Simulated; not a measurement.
# Ni2Al3La, a composed functional: a self-consistent calculation at fixed positions

Program: an electronic-structure code (development build), plane waves with its own PAW datasets. The cell is a known structure type with other elements put in, then strained and with its atoms displaced. It was generated, and needn't be a real material.

## Input

Lengths are in Å, energies in eV and positions fractional. Keys for the starting density, mixing and convergence are left out.

```yaml
crystal:
  lattice:
    - [3.082884, 5.053015, -0.007472]
    - [-2.701083, 4.832582, -0.016581]
    - [0.007401, -0.011282, 4.582315]
  atoms:
    - { symbol: Ni, position: [0.2803, 0.358158, 0.005847], spin: 2.0 }
    - { symbol: Ni, position: [0.681545, 0.636344, 0.010266], spin: 2.0 }
    - { symbol: Al, position: [0.554263, 0.410817, 0.496956] }
    - { symbol: Al, position: [0.467414, 0.037761, 0.510763] }
    - { symbol: Al, position: [0.043334, 0.426608, 0.488857] }
    - { symbol: La, position: [0.118086, 0.915865, 0.033135] }
kpoints:
  mp_grid: { grid: [2, 2, 2], shift: [0, 0, 0] }
magnetization:
  spin_polarized: true
scf:
  occupations: { method: fermi_dirac, width: 0.081 }
hamiltonian:
  pseudopotentials: { kind: paw }
  xc:
    exchange: hjs_pbesol
    correlation: pbesol
    exx: { coeff: 0.172, omega: 0.293 }
basis:
  ecutwfc: 420
```

## Result

The hybrid ran on the mesh above. Its free energy and density were then corrected to a 4×4×4 mesh, by adding the change that a PBEsol run showed between the two meshes.

- Free energy: -19383.6381 eV per cell, -3230.6064 eV per atom (its zero depends on the PAW datasets)
- Valence electrons: 56
- k-points at the start of the run: 8
- Spin: collinear, with every site's spin moment under 0.01 μB

Electrons near each atom are the smooth valence density's integral over a sphere (radii in Å: Ni 1.38, Al 1.40, La 1.40). The spheres may overlap, only waves up to 11 Å⁻¹ are summed, and the values aren't ionic charges.

| Atom | Electrons |
|---|---|
| Ni 1 | 17.52 |
| Ni 2 | 17.27 |
| Al 3 | 1.93 |
| Al 4 | 2.11 |
| Al 5 | 2.04 |
| La 6 | 8.14 |

Long-wave Fourier components of the smooth valence density, as its integral over the cell times exp(-iG·r), in electrons:

| h k l | d, Å | Re | Im |
|---|---|---|---|
| 1 0 0 | 5.156 | -6.11 | -6.53 |
| 1 1 0 | 4.932 | -11.8 | -3.79 |
| 0 1 0 | 4.823 | -15.8 | 1.18 |
| 0 0 1 | 4.582 | 33.9 | -3.07 |
| 1 0 1 | 3.426 | -4.88 | -4.48 |
| 1 0 -1 | 3.425 | -4.15 | -3.81 |
| 1 1 -1 | 3.365 | -9.25 | -2.91 |
| 1 1 1 | 3.349 | -10.6 | -3.35 |
| 0 1 -1 | 3.331 | -14.7 | 2.74 |
| 0 1 1 | 3.313 | -13.2 | 3.16 |
| 2 1 0 | 2.956 | 27.0 | 3.78 |
| 1 -1 0 | 2.886 | 25.4 | -1.11 |
| 1 2 0 | 2.767 | 28.6 | 5.16 |
| 2 0 0 | 2.578 | -19.3 | -8.02 |

This state isn't known to be the ground state.
